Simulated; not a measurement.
# Ag6K2Se4, a composed functional: a self-consistent calculation at fixed positions

Program: an electronic-structure code (development build), plane waves with its own PAW datasets. The cell is strained, with displaced atoms. It was generated, and needn't be a real material.

## Input

Lengths are in Å, energies in eV and positions fractional. Keys for the starting density, mixing and convergence are left out.

```yaml
crystal:
  lattice:
    - [-0.005582, 4.35543, -0.007087]
    - [8.230604, -2.188289, -0.02669]
    - [3.771397, 0.007965, -7.815017]
  atoms:
    - { symbol: Ag, position: [0.691437, 0.381278, 0.560484] }
    - { symbol: Ag, position: [0.318567, 0.625766, 0.434991] }
    - { symbol: K, position: [0.134783, 0.268707, 0.953994] }
    - { symbol: K, position: [0.876284, 0.737486, 0.045502] }
    - { symbol: Ag, position: [0.583548, 0.185602, 0.352177] }
    - { symbol: Ag, position: [0.395265, 0.819554, 0.644904] }
    - { symbol: Se, position: [0.507779, 0.029319, 0.785534] }
    - { symbol: Se, position: [0.491272, 0.96447, 0.216965] }
    - { symbol: Se, position: [0.203513, 0.418512, 0.292029] }
    - { symbol: Se, position: [0.785378, 0.589946, 0.707477] }
    - { symbol: Ag, position: [0.059826, 0.117523, 0.602755] }
    - { symbol: Ag, position: [0.928715, 0.881251, 0.406556] }
kpoints:
  mp_grid: { grid: [4, 3, 3], shift: [0.0, 0.5, 0.5] }
magnetization:
  spin_polarized: false
scf:
  occupations: { method: fermi_dirac }
  lower_state_search: "off"
hamiltonian:
  pseudopotentials: { kind: paw }
  xc: { exchange: r2scan, correlation: pbesol }
basis:
  ecutwfc: 500
```

## Result

- Free energy: -70709.0228 eV per cell, -5892.4186 eV per atom (its zero depends on the PAW datasets)
- Energy extrapolated to zero smearing: -70709.0219 eV per cell
- Valence electrons: 196
- k-points at the start of the run: 19
- Spin: not polarised

Electrons near each atom are the smooth valence density's integral over a sphere (radii in Å: Ag 1.40, K 1.40, Se 1.40). The spheres may overlap, only waves up to 11 Å⁻¹ are summed, and the values aren't ionic charges.

| Atom | Electrons |
|---|---|
| Ag 1 | 18.09 |
| Ag 2 | 18.14 |
| K 3 | 7.83 |
| K 4 | 7.83 |
| Ag 5 | 18.06 |
| Ag 6 | 18.10 |
| Se 7 | 15.18 |
| Se 8 | 15.17 |
| Se 9 | 15.09 |
| Se 10 | 15.10 |
| Ag 11 | 18.12 |
| Ag 12 | 18.14 |

Long-wave Fourier components of the smooth valence density, as its integral over the cell times exp(-iG·r), in electrons:

| h k l | d, Å | Re | Im |
|---|---|---|---|
| 0 0 1 | 7.801 | -69.3 | 0.14 |
| 0 1 0 | 7.397 | 17.1 | 1.72 |
| 0 1 1 | 7.156 | -1.83 | 0.46 |
| 0 1 -1 | 4.477 | 10.9 | -2.26 |
| 0 1 2 | 4.317 | -7.98 | -0.27 |
| 1 -1 0 | 4.182 | -18.1 | -0.37 |
| 1 0 0 | 4.174 | -19.8 | -0.45 |
| 0 2 1 | 4.111 | 18.1 | 0.15 |
| 0 0 2 | 3.901 | -11.8 | 0.20 |
| 1 0 1 | 3.891 | -8.57 | 0.77 |
| 1 -1 -1 | 3.886 | -14.4 | -0.61 |
| 0 2 0 | 3.699 | 7.10 | 1.30 |
| 0 2 2 | 3.578 | -27.3 | 1.66 |
| 1 -1 1 | 3.514 | 18.7 | 1.53 |

This state isn't known to be the ground state.
